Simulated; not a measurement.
# Se2Na2Cu2, a composed functional: a self-consistent calculation at fixed positions

Program: an electronic-structure code (development build), plane waves with its own PAW datasets. The cell is a crystal's, with a point defect. It was generated, and needn't be a real material. It carries a charge of -2 e.

## Input

Lengths are in Å, energies in eV and positions fractional. Keys for the starting density, mixing and convergence are left out.

```yaml
crystal:
  lattice:
    - [4.057248, 0.077965, -0.069172]
    - [0.077965, 4.212682, 0.035419]
    - [-0.115062, 0.058916, 6.651958]
  atoms:
    - { symbol: Se, position: [0.24673, 0.259537, 0.698758] }
    - { symbol: Na, position: [0.736938, 0.735993, 0.268243] }
    - { symbol: Na, position: [0.243156, 0.334228, 0.150846] }
    - { symbol: Se, position: [0.796491, 0.773668, 0.78273] }
    - { symbol: Cu, position: [0.795583, 0.237974, 0.452389] }
    - { symbol: Cu, position: [0.288612, 0.851292, 0.554661] }
kpoints:
  mp_grid: { grid: [5, 4, 3], shift: [0.0, 0.5, 0.5] }
magnetization:
  spin_polarized: false
scf:
  occupations: { method: fermi_dirac }
  lower_state_search: "off"
hamiltonian:
  pseudopotentials: { kind: paw }
  xc: { exchange: { slater: 0.16, rpbe: 0.84 }, correlation: vwn5 }
total_charge: -2
basis:
  ecutwfc: 420
```

## Result

- Free energy: -27245.5653 eV per cell, -4540.9276 eV per atom (its zero depends on the PAW datasets)
- Energy extrapolated to zero smearing: -27245.5291 eV per cell
- Valence electrons: 90
- k-points at the start of the run: 30
- Spin: not polarised

Electrons near each atom are the smooth valence density's integral over a sphere (radii in Å: Se 1.40, Na 1.40, Cu 1.40). The spheres may overlap, only waves up to 11 Å⁻¹ are summed, and the values aren't ionic charges.

| Atom | Electrons |
|---|---|
| Se 1 | 15.71 |
| Na 2 | 8.70 |
| Na 3 | 8.44 |
| Se 4 | 15.27 |
| Cu 5 | 18.74 |
| Cu 6 | 19.30 |

Long-wave Fourier components of the smooth valence density, as the integral over the cell of the density times exp(-iG·r), in electrons:

| h k l | d, Å | Re | Im |
|---|---|---|---|
| 0 0 1 | 6.648 | -31.8 | 14.1 |
| 0 1 0 | 4.210 | 7.75 | -2.35 |
| 1 0 0 | 4.053 | 4.36 | -0.59 |
| 0 1 1 | 3.586 | -18.5 | 12.3 |
| 0 1 -1 | 3.528 | -4.13 | -2.34 |
| 1 0 -1 | 3.516 | -10.7 | -0.10 |
| 1 0 1 | 3.408 | 11.0 | 2.56 |
| 0 0 2 | 3.324 | -4.70 | -7.96 |
| 1 1 0 | 2.977 | -9.51 | -7.23 |
| 1 -1 0 | 2.866 | 6.48 | 2.35 |
| 1 1 -1 | 2.730 | -22.0 | 24.8 |
| 1 1 1 | 2.704 | -23.1 | 6.40 |
| 1 -1 -1 | 2.668 | 19.0 | -6.66 |
| 0 1 2 | 2.632 | 6.06 | -8.83 |

This state isn't known to be the ground state.
